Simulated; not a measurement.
# Ce2Au4In2, PBE +U: a self-consistent calculation at fixed positions

Program: an electronic-structure code (development build), plane waves with its own PAW datasets. The cell matches entry 1510379 of the Crystallography Open Database, at 1.046 times its volume per atom.

## Input

Lengths are in Å, energies in eV and positions fractional. Keys for the starting density, mixing and convergence are left out.

```yaml
crystal:
  lattice:
    - [3.59795199, 3.59795199, 7.19590398]
    - [-3.59795199, 3.59795199, 0.0]
    - [3.59795199, 3.59795199, 0.0]
  atoms:
    - { symbol: Ce, position: [0.0, 0.0, 0.0] }
    - { symbol: Ce, position: [0.5, 0.5, 0.0] }
    - { symbol: Au, position: [0.25, 0.0, 0.25] }
    - { symbol: Au, position: [0.75, 0.5, 0.25] }
    - { symbol: Au, position: [0.25, 0.5, 0.75] }
    - { symbol: Au, position: [0.75, 0.0, 0.75] }
    - { symbol: In, position: [0.0, 0.5, 0.5] }
    - { symbol: In, position: [0.5, 0.0, 0.5] }
  symmetry: { detect: false, time_reversal: true }
kpoints:
  mp_grid: { grid: [3, 4, 4], shift: [0.5, 0.0, 0.0] }
magnetization:
  spin_polarized: true
scf:
  occupations: { method: fermi_dirac }
  lower_state_search: "off"
hamiltonian:
  pseudopotentials: { kind: paw }
  xc: pbe
  hubbard:
    projectors: all-electron-ortho-atomic
    sites: [{ species: Ce, l: f, u_eff: 7.41 }]
basis:
  ecutwfc: 420
```

## Result

- Free energy: -76947.9084 eV per cell, -9618.4886 eV per atom (its zero depends on the PAW datasets)
- Energy extrapolated to zero smearing: -76947.8415 eV per cell
- Valence electrons: 126
- k-points at the start of the run: 26
- Spin: collinear
- Total spin moment of the cell: about 2.1 μB

Electrons near each atom are the smooth valence density's integral over a sphere (radii in Å: Ce 1.40, Au 1.40, In 1.40). The spheres may overlap, only waves up to 11 Å⁻¹ are summed, and the values aren't ionic charges. The spin moments are the program's own, from other spheres that don't overlap.

| Atom | Electrons | Spin moment, μB |
|---|---|---|
| Ce 1 | 9.31 | 0.99 |
| Ce 2 | 9.31 | 0.99 |
| Au 3 | 17.83 | 0.00 |
| Au 4 | 17.83 | 0.00 |
| Au 5 | 17.83 | 0.00 |
| Au 6 | 17.83 | 0.00 |
| In 7 | 11.39 | 0.00 |
| In 8 | 11.39 | 0.00 |

Long-wave Fourier components of the smooth valence density, as its integral over the cell times exp(-iG·r), in electrons:

| h k l | d, Å | Re | Im |
|---|---|---|---|
| 0 0 1 | 4.155 | -5.08 | 0.00 |
| 1 1 0 | 4.155 | -5.08 | 0.00 |
| 1 -1 0 | 4.155 | -5.08 | 0.00 |
| 2 0 1 | 4.155 | -5.08 | 0.00 |
| 1 1 1 | 3.598 | -24.7 | 0.00 |
| 1 -1 1 | 3.598 | -24.7 | 0.00 |
| 2 0 0 | 3.598 | -24.7 | 0.00 |
| 0 2 0 | 2.544 | 58.9 | 0.00 |
| 1 1 -1 | 2.544 | 58.9 | 0.00 |
| 1 -1 -1 | 2.544 | 58.9 | 0.00 |
| 2 0 2 | 2.544 | 58.9 | 0.00 |
| 3 1 1 | 2.544 | 58.9 | 0.00 |
| 3 -1 1 | 2.544 | 58.9 | 0.00 |
| 4 0 1 | 2.170 | -6.38 | 0.00 |

This state isn't known to be the ground state. An open f shell has many self-consistent states, and a run often ends in a higher one.
